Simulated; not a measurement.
# Pd2N2Bi2S4, r2SCAN: a self-consistent calculation at fixed positions

Program: an electronic-structure code (development build), plane waves with its own PAW datasets. The cell is a known structure type with other elements put in, at an estimated volume. It was generated, and needn't be a real material.

## Input

Lengths are in Å, energies in eV and positions fractional. Keys for the starting density, mixing and convergence are left out.

```yaml
crystal:
  lattice:
    - [3.810157, 0.0, 0.0]
    - [0.0, 3.810157, 0.0]
    - [0.0, 0.0, 12.903531]
  atoms:
    - { symbol: Pd, position: [0.25, 0.25, 0.1025] }
    - { symbol: Pd, position: [0.75, 0.75, 0.8975] }
    - { symbol: "N", position: [0.75, 0.25, 0.0] }
    - { symbol: "N", position: [0.25, 0.75, 0.0] }
    - { symbol: Bi, position: [0.25, 0.25, 0.6286] }
    - { symbol: Bi, position: [0.75, 0.75, 0.3714] }
    - { symbol: S, position: [0.25, 0.25, 0.379] }
    - { symbol: S, position: [0.75, 0.75, 0.621] }
    - { symbol: S, position: [0.25, 0.25, 0.811] }
    - { symbol: S, position: [0.75, 0.75, 0.189] }
kpoints:
  mp_grid: { grid: [5, 5, 2], shift: [0.0, 0.0, 0.0] }
magnetization:
  spin_polarized: false
scf:
  occupations: { method: fermi_dirac }
  lower_state_search: "off"
hamiltonian:
  pseudopotentials: { kind: paw }
  xc: r2scan
basis:
  ecutwfc: 500
```

## Result

- Free energy: -43179.6390 eV per cell, -4317.9639 eV per atom (its zero depends on the PAW datasets)
- Energy extrapolated to zero smearing: -43179.5827 eV per cell
- Valence electrons: 100
- k-points at the start of the run: 12
- Spin: not polarised

Electrons near each atom are the smooth valence density's integral over a sphere (radii in Å: Pd 1.40, N 1.02, Bi 1.40, S 1.32). The spheres may overlap, only waves up to 11 Å⁻¹ are summed, and the values aren't ionic charges.

| Atom | Electrons |
|---|---|
| Pd 1 | 16.93 |
| Pd 2 | 16.93 |
| N 3 | 4.34 |
| N 4 | 4.34 |
| Bi 5 | 12.89 |
| Bi 6 | 12.89 |
| S 7 | 5.42 |
| S 8 | 5.42 |
| S 9 | 5.31 |
| S 10 | 5.31 |

Long-wave Fourier components of the smooth valence density, as its integral over the cell times exp(-iG·r), in electrons:

| h k l | d, Å | Re | Im |
|---|---|---|---|
| 0 0 1 | 12.903 | 14.0 | 0.00 |
| 0 0 2 | 6.452 | 10.2 | 0.00 |
| 0 0 3 | 4.301 | 11.7 | 0.00 |
| 0 1 1 | 3.654 | -0.64 | 0.00 |
| 0 1 -1 | 3.654 | 0.64 | 0.00 |
| 1 0 1 | 3.654 | -0.64 | 0.00 |
| 1 0 -1 | 3.654 | 0.64 | 0.00 |
| 0 1 2 | 3.281 | -30.6 | 0.00 |
| 0 1 -2 | 3.281 | 30.6 | 0.00 |
| 1 0 2 | 3.281 | -30.6 | 0.00 |
| 1 0 -2 | 3.281 | 30.6 | 0.00 |
| 0 0 4 | 3.226 | -35.8 | 0.00 |
| 0 1 3 | 2.852 | -16.6 | 0.00 |
| 0 1 -3 | 2.852 | 16.6 | 0.00 |

This state isn't known to be the ground state.
